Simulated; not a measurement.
# Tl, r2SCAN: a self-consistent calculation at fixed positions

Program: an electronic-structure code (development build), plane waves with its own PAW datasets. The cell is a known structure type with other elements put in, at an estimated volume. It was generated, and needn't be a real material.

## Input

Lengths are in Å, energies in eV and positions fractional. Keys for the starting density, mixing and convergence are left out.

```yaml
crystal:
  lattice:
    - [0.0, 2.483022, 2.483022]
    - [2.483022, 0.0, 2.483022]
    - [2.483022, 2.483022, 0.0]
  atoms:
    - { symbol: Tl, position: [0.0, 0.0, 0.0] }
kpoints:
  mp_grid: { grid: [6, 6, 6], shift: [0.0, 0.0, 0.0] }
magnetization:
  spin_polarized: false
scf:
  occupations: { method: fermi_dirac }
  lower_state_search: "off"
hamiltonian:
  pseudopotentials: { kind: paw }
  xc: r2scan
basis:
  ecutwfc: 500
```

## Result

- Free energy: -11458.5762 eV per cell, -11458.5762 eV per atom (its zero depends on the PAW datasets)
- Energy extrapolated to zero smearing: -11458.5649 eV per cell
- Valence electrons: 13
- k-points at the start of the run: 16
- Spin: not polarised

Electrons near each atom are the smooth valence density's integral over a sphere (radii in Å: Tl 1.40). The spheres may overlap, only waves up to 11 Å⁻¹ are summed, and the values aren't ionic charges.

| Atom | Electrons |
|---|---|
| Tl 1 | 11.24 |

Long-wave Fourier components of the smooth valence density, as its integral over the cell times exp(-iG·r), in electrons:

| h k l | d, Å | Re | Im |
|---|---|---|---|
| 0 1 0 | 2.867 | 6.57 | 0.00 |
| 1 0 0 | 2.867 | 6.57 | 0.00 |
| 1 1 1 | 2.867 | 6.57 | 0.00 |
| 0 0 1 | 2.867 | 6.57 | 0.00 |
| 0 1 1 | 2.483 | 5.46 | 0.00 |
| 1 0 1 | 2.483 | 5.46 | 0.00 |
| 1 1 0 | 2.483 | 5.46 | 0.00 |
| 1 -1 0 | 1.756 | 2.91 | 0.00 |
| 1 2 1 | 1.756 | 2.91 | 0.00 |
| 2 1 1 | 1.756 | 2.91 | 0.00 |
| 0 1 -1 | 1.756 | 2.91 | 0.00 |
| 1 0 -1 | 1.756 | 2.91 | 0.00 |
| 1 1 2 | 1.756 | 2.91 | 0.00 |
| 0 2 1 | 1.497 | 1.91 | 0.00 |

This state isn't known to be the ground state.
